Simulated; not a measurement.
# Nb2S2C, PBE with spin-orbit coupling: a self-consistent calculation at fixed positions

Program: an electronic-structure code (development build), plane waves with its own PAW datasets. The cell matches entry 1532143 of the Crystallography Open Database, at 1.001 times its volume per atom.

## Input

Lengths are in Å, energies in eV and positions fractional. Keys for the starting density, mixing and convergence are left out.

```yaml
crystal:
  lattice:
    - [1.63767082, 0.9455073, 8.49180842]
    - [-1.63767082, 0.9455073, 8.49180842]
    - [0.0, -1.8910146, 8.49180842]
  atoms:
    - { symbol: Nb, position: [0.374, 0.374, 0.374], spin: 1, spin_axis: [0.0, -0.21736, 0.97609] }
    - { symbol: Nb, position: [0.626, 0.626, 0.626], spin: 1, spin_axis: [0.0, -0.21736, 0.97609] }
    - { symbol: S, position: [0.23, 0.23, 0.23] }
    - { symbol: S, position: [0.77, 0.77, 0.77] }
    - { symbol: C, position: [0.0, 0.0, 0.0] }
kpoints:
  mp_grid: { grid: [6, 6, 6], shift: [0.0, 0.0, 0.0] }
magnetization:
  noncollinear: true
  spin_orbit: true
scf:
  occupations: { method: fermi_dirac }
hamiltonian:
  pseudopotentials: { kind: paw_fr }
  xc: pbe
basis:
  ecutwfc: 420
```

## Result

- Free energy: -11165.5108 eV per cell, -2233.1022 eV per atom (its zero depends on the PAW datasets)
- Energy extrapolated to zero smearing: -11165.4888 eV per cell
- Valence electrons: 42
- k-points at the start of the run: 68
- Spin: spinor wavefunctions, with every site's spin moment under 0.01 μB

Electrons near each atom are the smooth valence density's integral over a sphere (radii in Å: Nb 1.40, S 1.32, C 1.06). The spheres may overlap, only waves up to 11 Å⁻¹ are summed, and the values aren't ionic charges.

| Atom | Electrons |
|---|---|
| Nb 1 | 11.88 |
| Nb 2 | 11.88 |
| S 3 | 5.42 |
| S 4 | 5.42 |
| C 5 | 4.20 |

Long-wave Fourier components of the smooth valence density, as its integral over the cell times exp(-iG·r), in electrons:

| h k l | d, Å | Re | Im |
|---|---|---|---|
| 1 1 1 | 8.492 | 16.7 | 0.00 |
| 2 2 2 | 4.246 | -1.93 | 0.00 |
| 3 3 3 | 2.831 | -1.94 | 0.00 |
| 1 0 0 | 2.819 | -6.04 | 0.00 |
| 0 1 0 | 2.819 | -6.04 | 0.00 |
| 0 0 1 | 2.819 | -6.04 | 0.00 |
| 1 0 1 | 2.769 | -2.35 | 0.00 |
| 0 1 1 | 2.769 | -2.35 | 0.00 |
| 1 1 0 | 2.769 | -2.35 | 0.00 |
| 2 1 1 | 2.591 | -5.82 | 0.00 |
| 1 2 1 | 2.591 | -5.82 | 0.00 |
| 1 1 2 | 2.591 | -5.82 | 0.00 |
| 2 1 2 | 2.478 | 11.1 | 0.00 |
| 1 2 2 | 2.478 | 11.1 | 0.00 |

This state isn't known to be the ground state.
